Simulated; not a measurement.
# Cu2O4Ag2, r2SCAN: a self-consistent calculation at fixed positions

Program: an electronic-structure code (development build), plane waves with its own PAW datasets. The cell is disordered. It was generated, and needn't be a real material.

## Input

Lengths are in Å, energies in eV and positions fractional. Keys for the starting density, mixing and convergence are left out.

```yaml
crystal:
  lattice:
    - [4.337723, 0.167659, 0.411431]
    - [-0.084331, 4.715731, -0.718842]
    - [-0.458858, -0.490915, 5.028846]
  atoms:
    - { symbol: Cu, position: [0.29918, 0.528009, 0.897501] }
    - { symbol: Cu, position: [0.218652, 0.35592, 0.360712] }
    - { symbol: O, position: [0.718094, 0.486516, 0.137692] }
    - { symbol: O, position: [0.806994, 0.380077, 0.786549] }
    - { symbol: O, position: [0.076692, 0.095031, 0.765254] }
    - { symbol: O, position: [0.213257, 0.837278, 0.471287] }
    - { symbol: Ag, position: [0.713318, 0.748361, 0.580383] }
    - { symbol: Ag, position: [0.700221, 0.004201, 0.138225] }
kpoints:
  mp_grid: { grid: [4, 4, 4], shift: [0.0, 0.0, 0.0] }
magnetization:
  spin_polarized: false
scf:
  occupations: { method: fermi_dirac, width: 0.0328 }
  lower_state_search: "off"
hamiltonian:
  pseudopotentials: { kind: paw }
  xc: r2scan
basis:
  ecutwfc: 500
```

## Result

- Free energy: -30729.5023 eV per cell, -3841.1878 eV per atom (its zero depends on the PAW datasets)
- Energy extrapolated to zero smearing: -30729.4951 eV per cell
- Valence electrons: 100
- k-points at the start of the run: 36
- Spin: not polarised

Electrons near each atom are the smooth valence density's integral over a sphere (radii in Å: Cu 1.40, O 0.95, Ag 1.40). The spheres may overlap, only waves up to 11 Å⁻¹ are summed, and the values aren't ionic charges.

| Atom | Electrons |
|---|---|
| Cu 1 | 18.24 |
| Cu 2 | 18.16 |
| O 3 | 5.46 |
| O 4 | 5.42 |
| O 5 | 5.41 |
| O 6 | 5.43 |
| Ag 7 | 18.07 |
| Ag 8 | 17.90 |

Long-wave Fourier components of the smooth valence density, as the integral over the cell of the density times exp(-iG·r), in electrons:

| h k l | d, Å | Re | Im |
|---|---|---|---|
| 0 0 1 | 4.921 | -1.12 | -1.90 |
| 0 1 0 | 4.627 | -13.2 | 2.66 |
| 1 0 0 | 4.360 | -3.62 | 0.16 |
| 0 1 -1 | 3.874 | 9.37 | 0.95 |
| 1 0 1 | 3.266 | -5.13 | 5.55 |
| 1 0 -1 | 3.261 | -7.64 | 0.19 |
| 1 1 0 | 3.183 | -13.4 | 15.7 |
| 1 -1 0 | 3.163 | 17.8 | 32.1 |
| 0 1 1 | 3.024 | -13.8 | -14.9 |
| 1 1 -1 | 2.902 | 7.15 | 1.02 |
| 1 -1 1 | 2.890 | -9.75 | 13.0 |
| 1 1 1 | 2.491 | 27.8 | 24.0 |
| 1 -1 -1 | 2.479 | -17.3 | 5.48 |
| 0 0 2 | 2.461 | 1.06 | 5.93 |

This state isn't known to be the ground state.
